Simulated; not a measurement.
# Tm2Ru4Ge4, r2SCAN: a self-consistent calculation at fixed positions

Program: an electronic-structure code (development build), plane waves with its own PAW datasets. The cell matches entry 1538033 of the Crystallography Open Database, at 1.012 times its volume per atom.

## Input

Lengths are in Å, energies in eV and positions fractional. Keys for the starting density, mixing and convergence are left out.

```yaml
crystal:
  lattice:
    - [-4.21816721, 4.21816721, 9.834694]
    - [2.10908361, -2.10908361, 4.917347]
    - [2.10908361, 2.10908361, -4.917347]
  atoms:
    - { symbol: Tm, position: [0.0, 0.0, 0.0], spin: 2.0 }
    - { symbol: Tm, position: [0.5, 0.0, 0.0], spin: -2.0 }
    - { symbol: Ru, position: [0.375, 0.25, 0.5], spin: 2.0 }
    - { symbol: Ru, position: [0.875, 0.25, 0.5], spin: -2.0 }
    - { symbol: Ru, position: [0.125, 0.75, 0.5], spin: 2.0 }
    - { symbol: Ru, position: [0.625, 0.75, 0.5], spin: -2.0 }
    - { symbol: Ge, position: [0.1875, 0.375, 0.0] }
    - { symbol: Ge, position: [0.6875, 0.375, 0.0] }
    - { symbol: Ge, position: [0.3125, 0.625, 0.0] }
    - { symbol: Ge, position: [0.8125, 0.625, 0.0] }
kpoints:
  mp_grid: { grid: [3, 5, 6], shift: [0.5, 0.0, 0.0] }
magnetization:
  spin_polarized: true
scf:
  occupations: { method: fermi_dirac, width: 0.0264 }
hamiltonian:
  pseudopotentials: { kind: paw }
  xc: r2scan
basis:
  ecutwfc: 500
```

## Result

- Free energy: -66626.5620 eV per cell, -6662.6562 eV per atom (its zero depends on the PAW datasets)
- Energy extrapolated to zero smearing: -66626.5431 eV per cell
- Valence electrons: 166
- k-points at the start of the run: 46
- Spin: collinear
- Total spin moment of the cell: about 0.1 μB

Electrons near each atom are the smooth valence density's integral over a sphere (radii in Å: Tm 1.40, Ru 1.40, Ge 1.40). The spheres may overlap, only waves up to 11 Å⁻¹ are summed, and the values aren't ionic charges. The spin moments are the program's own, from other spheres that don't overlap.

| Atom | Electrons | Spin moment, μB |
|---|---|---|
| Tm 1 | 20.69 | 1.65 |
| Tm 2 | 20.69 | -1.64 |
| Ru 3 | 15.42 | 0.02 |
| Ru 4 | 15.42 | 0.02 |
| Ru 5 | 15.42 | 0.02 |
| Ru 6 | 15.42 | 0.02 |
| Ge 7 | 13.54 | 0.00 |
| Ge 8 | 13.54 | 0.00 |
| Ge 9 | 13.54 | 0.00 |
| Ge 10 | 13.54 | 0.00 |

Long-wave Fourier components of the smooth valence density, as its integral over the cell times exp(-iG·r), in electrons:

| h k l | d, Å | Re | Im |
|---|---|---|---|
| 2 1 -1 | 4.917 | -14.1 | 0.00 |
| 2 0 -1 | 3.877 | 4.47 | 0.00 |
| 0 1 0 | 3.877 | 4.47 | 0.00 |
| 0 1 -1 | 3.877 | 4.48 | 0.00 |
| 2 0 0 | 3.877 | 4.47 | 0.00 |
| 0 0 1 | 2.983 | 31.3 | 0.00 |
| 2 -1 0 | 2.983 | 31.3 | 0.00 |
| 2 2 -1 | 2.588 | 53.5 | 0.00 |
| 4 1 -2 | 2.588 | 53.5 | 0.00 |
| 2 2 -2 | 2.588 | 53.5 | 0.00 |
| 4 1 -1 | 2.588 | 53.5 | 0.00 |
| 2 1 -2 | 2.550 | 60.9 | 0.00 |
| 0 2 -1 | 2.550 | 60.9 | 0.00 |
| 4 0 -1 | 2.550 | 60.8 | 0.00 |

This state isn't known to be the ground state. An open f shell has many self-consistent states, and a run often ends in a higher one.
